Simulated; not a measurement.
# TmS2Rb, a composed functional: a self-consistent calculation at fixed positions

Program: an electronic-structure code (development build), plane waves with its own PAW datasets. The cell matches entry 4030788 of the Crystallography Open Database, at 1.026 times its volume per atom.

## Input

Lengths are in Å, energies in eV and positions fractional. Keys for the starting density, mixing and convergence are left out.

```yaml
crystal:
  lattice:
    - [2.027544, 3.511807, 0.0]
    - [-2.027544, 3.511807, 0.0]
    - [-2.027544, 1.170599, 7.679117]
  atoms:
    - { symbol: Tm, position: [0.5, 0.0, 0.5] }
    - { symbol: S, position: [0.2305, 0.539, 0.6915] }
    - { symbol: S, position: [0.7695, 0.461, 0.3085] }
    - { symbol: Rb, position: [0.0, 0.0, 0.0] }
kpoints:
  mp_grid: { grid: [3, 3, 1], shift: [0, 0, 0] }
magnetization:
  spin_polarized: false
scf:
  occupations: { method: fermi_dirac }
hamiltonian:
  pseudopotentials: { kind: paw }
  xc:
    exchange: pbe
    correlation: pbe
    exx: { coeff: 0.448, omega: 0.114 }
basis:
  ecutwfc: 420
```

## Result

The hybrid ran on the mesh above. Its free energy and density were then corrected to a 5×5×3 mesh, by adding the change that a PBE run showed between the two meshes.

- Free energy: -17994.7769 eV per cell, -4498.6942 eV per atom (its zero depends on the PAW datasets)
- Valence electrons: 44
- k-points at the start of the run: 4
- Spin: not polarised

Electrons near each atom are the smooth valence density's integral over a sphere (radii in Å: Tm 1.40, S 1.32, Rb 1.40). The spheres may overlap, only waves up to 11 Å⁻¹ are summed, and the values aren't ionic charges.

| Atom | Electrons |
|---|---|
| Tm 1 | 20.52 |
| S 2 | 5.42 |
| S 3 | 5.42 |
| Rb 4 | 7.49 |

Long-wave Fourier components of the smooth valence density, as its integral over the cell times exp(-iG·r), in electrons:

| h k l | d, Å | Re | Im |
|---|---|---|---|
| 0 0 1 | 7.679 | -17.4 | 0.00 |
| 0 0 2 | 3.840 | 17.2 | 0.00 |
| 1 0 0 | 3.472 | -10.9 | 0.00 |
| 0 1 1 | 3.472 | -10.9 | 0.00 |
| 1 1 0 | 3.472 | -10.9 | 0.00 |
| 1 0 -1 | 3.359 | 15.0 | 0.00 |
| 1 1 1 | 3.359 | 15.0 | 0.00 |
| 0 1 0 | 3.359 | 15.0 | 0.00 |
| 1 0 1 | 2.998 | 24.5 | 0.00 |
| 0 1 2 | 2.998 | 24.5 | 0.00 |
| 1 1 -1 | 2.998 | 24.5 | 0.00 |
| 1 0 -2 | 2.793 | -8.40 | 0.00 |
| 0 1 -1 | 2.793 | -8.40 | 0.00 |
| 1 1 2 | 2.793 | -8.40 | 0.00 |

A later search on this cell and these settings reached a state 153 meV per atom lower, so the state above isn't the ground state.
